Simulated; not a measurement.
# Gd2PtSi4Al5, PBE: a self-consistent calculation at fixed positions

Program: an electronic-structure code (development build), plane waves with its own PAW datasets. The cell is a crystal's, with a point defect. It was generated, and needn't be a real material.

## Input

Lengths are in Å, energies in eV and positions fractional. Keys for the starting density, mixing and convergence are left out.

```yaml
crystal:
  lattice:
    - [4.18188, 0.117623, 0.165262]
    - [-1.989075, 3.5163, -0.057499]
    - [-1.381375, 1.251525, 17.80115]
  atoms:
    - { symbol: Gd, position: [0.434877, 0.579244, 0.296684], spin: 7.0 }
    - { symbol: Gd, position: [0.568657, 0.444177, 0.691977], spin: -7.0 }
    - { symbol: Pt, position: [0.989074, 0.015905, 0.98477], spin: 0.0 }
    - { symbol: Si, position: [0.132409, 0.886567, 0.398755], spin: 0.0 }
    - { symbol: Si, position: [0.814356, 0.112325, 0.594097], spin: 0.0 }
    - { symbol: Si, position: [0.702065, 0.24201, 0.215085], spin: 0.0 }
    - { symbol: Si, position: [0.310561, 0.761331, 0.796432], spin: 0.0 }
    - { symbol: Al, position: [0.849051, 0.288239, 0.444736], spin: 0.0 }
    - { symbol: Al, position: [0.225544, 0.825843, 0.572943], spin: 0.0 }
    - { symbol: Al, position: [0.682775, 0.402613, 0.04259], spin: 0.0 }
    - { symbol: Al, position: [0.349107, 0.664157, 0.956665], spin: 0.0 }
    - { symbol: Al, position: [0.925493, 0.041144, 0.848278], spin: 0.0 }
  symmetry: { detect: false, time_reversal: true }
kpoints:
  mp_grid: { grid: [5, 5, 1], shift: [0.5, 0.0, 0.0] }
magnetization:
  spin_polarized: true
scf:
  occupations: { method: fermi_dirac }
  lower_state_search: "off"
hamiltonian:
  pseudopotentials: { kind: paw }
  xc: pbe
basis:
  ecutwfc: 420
```

## Result

- Free energy: -36419.4707 eV per cell, -3034.9559 eV per atom (its zero depends on the PAW datasets)
- Energy extrapolated to zero smearing: -36419.3568 eV per cell
- Valence electrons: 85
- k-points at the start of the run: 13
- Spin: collinear
- Total spin moment of the cell: about 0.2 μB

Electrons near each atom are the smooth valence density's integral over a sphere (radii in Å: Gd 1.40, Pt 1.40, Si 1.40, Al 1.40). The spheres may overlap, only waves up to 11 Å⁻¹ are summed, and the values aren't ionic charges. The spin moments are the program's own, from other spheres that don't overlap.

| Atom | Electrons | Spin moment, μB |
|---|---|---|
| Gd 1 | 15.82 | 6.92 |
| Gd 2 | 15.79 | -6.89 |
| Pt 3 | 17.35 | 0.00 |
| Si 4 | 3.41 | -0.01 |
| Si 5 | 3.60 | 0.01 |
| Si 6 | 3.06 | 0.06 |
| Si 7 | 3.37 | 0.02 |
| Al 8 | 2.11 | 0.00 |
| Al 9 | 2.22 | 0.00 |
| Al 10 | 2.12 | 0.00 |
| Al 11 | 2.47 | 0.00 |
| Al 12 | 2.17 | 0.01 |

Long-wave Fourier components of the smooth valence density, as its integral over the cell times exp(-iG·r), in electrons:

| h k l | d, Å | Re | Im |
|---|---|---|---|
| 0 0 1 | 17.834 | 3.83 | 3.70 |
| 0 0 2 | 8.917 | -6.51 | 3.86 |
| 0 0 3 | 5.945 | 37.3 | 8.52 |
| 0 0 4 | 4.458 | 18.8 | 4.82 |
| 1 0 0 | 3.700 | -8.12 | 1.78 |
| 1 0 1 | 3.626 | 9.65 | 1.99 |
| 1 0 -1 | 3.620 | 24.0 | -1.13 |
| 0 0 5 | 3.567 | -4.66 | 0.37 |
| 0 1 0 | 3.560 | -6.42 | 0.49 |
| 0 1 1 | 3.544 | 23.2 | 0.67 |
| 1 -1 0 | 3.512 | 23.0 | 3.42 |
| 1 -1 -1 | 3.494 | -5.11 | 0.72 |
| 0 1 -1 | 3.441 | 9.68 | -2.63 |
| 1 0 2 | 3.423 | 38.2 | 5.71 |

This state isn't known to be the ground state.
